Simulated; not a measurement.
# IrLiIn2Cl, r2SCAN: a self-consistent calculation at fixed positions

Program: an electronic-structure code (development build), plane waves with its own PAW datasets. The cell is a crystal's, with a point defect. It was generated, and needn't be a real material.

## Input

Lengths are in Å, energies in eV and positions fractional. Keys for the starting density, mixing and convergence are left out.

```yaml
crystal:
  lattice:
    - [0.050854, 3.537043, 3.717485]
    - [3.477037, 0.013065, 3.755274]
    - [3.51611, 3.613904, -0.026008]
  atoms:
    - { symbol: Ir, position: [0.976182, 0.001454, 0.024814] }
    - { symbol: Li, position: [0.486645, 0.496371, 0.510414] }
    - { symbol: In, position: [0.242345, 0.269723, 0.236551] }
    - { symbol: In, position: [0.727654, 0.770204, 0.734655] }
    - { symbol: Cl, position: [0.652749, 0.833567, 0.188252] }
kpoints:
  mp_grid: { grid: [5, 4, 4], shift: [0.5, 0.0, 0.0] }
magnetization:
  spin_polarized: false
scf:
  occupations: { method: fermi_dirac }
  lower_state_search: "off"
hamiltonian:
  pseudopotentials: { kind: paw }
  xc: r2scan
basis:
  ecutwfc: 500
```

## Result

- Free energy: -24456.2471 eV per cell, -4891.2494 eV per atom (its zero depends on the PAW datasets)
- Energy extrapolated to zero smearing: -24456.2251 eV per cell
- Valence electrons: 53
- k-points at the start of the run: 42
- Spin: not polarised

Electrons near each atom are the smooth valence density's integral over a sphere (radii in Å: Ir 1.40, Li 1.40, In 1.40, Cl 1.28). The spheres may overlap, only waves up to 11 Å⁻¹ are summed, and the values aren't ionic charges.

| Atom | Electrons |
|---|---|
| Ir 1 | 16.39 |
| Li 2 | 3.12 |
| In 3 | 11.73 |
| In 4 | 11.55 |
| Cl 5 | 7.48 |

Long-wave Fourier components of the smooth valence density, as its integral over the cell times exp(-iG·r), in electrons:

| h k l | d, Å | Re | Im |
|---|---|---|---|
| 0 0 1 | 4.202 | 12.2 | -6.35 |
| 1 1 1 | 4.164 | 9.43 | 4.00 |
| 0 1 0 | 4.137 | 13.0 | 3.96 |
| 1 0 0 | 4.082 | 6.85 | 5.49 |
| 1 1 0 | 3.749 | -8.21 | 1.99 |
| 1 0 1 | 3.568 | -1.06 | 0.32 |
| 0 1 1 | 3.470 | 0.27 | -1.91 |
| 0 1 -1 | 2.607 | 21.2 | 0.79 |
| 2 1 1 | 2.562 | 21.5 | 0.95 |
| 1 2 1 | 2.551 | 20.1 | -0.80 |
| 1 0 -1 | 2.542 | 19.7 | 2.17 |
| 1 1 2 | 2.520 | 24.0 | 2.58 |
| 1 -1 0 | 2.456 | 22.5 | 6.43 |
| 1 1 -1 | 2.248 | 4.12 | -0.01 |

This state isn't known to be the ground state.
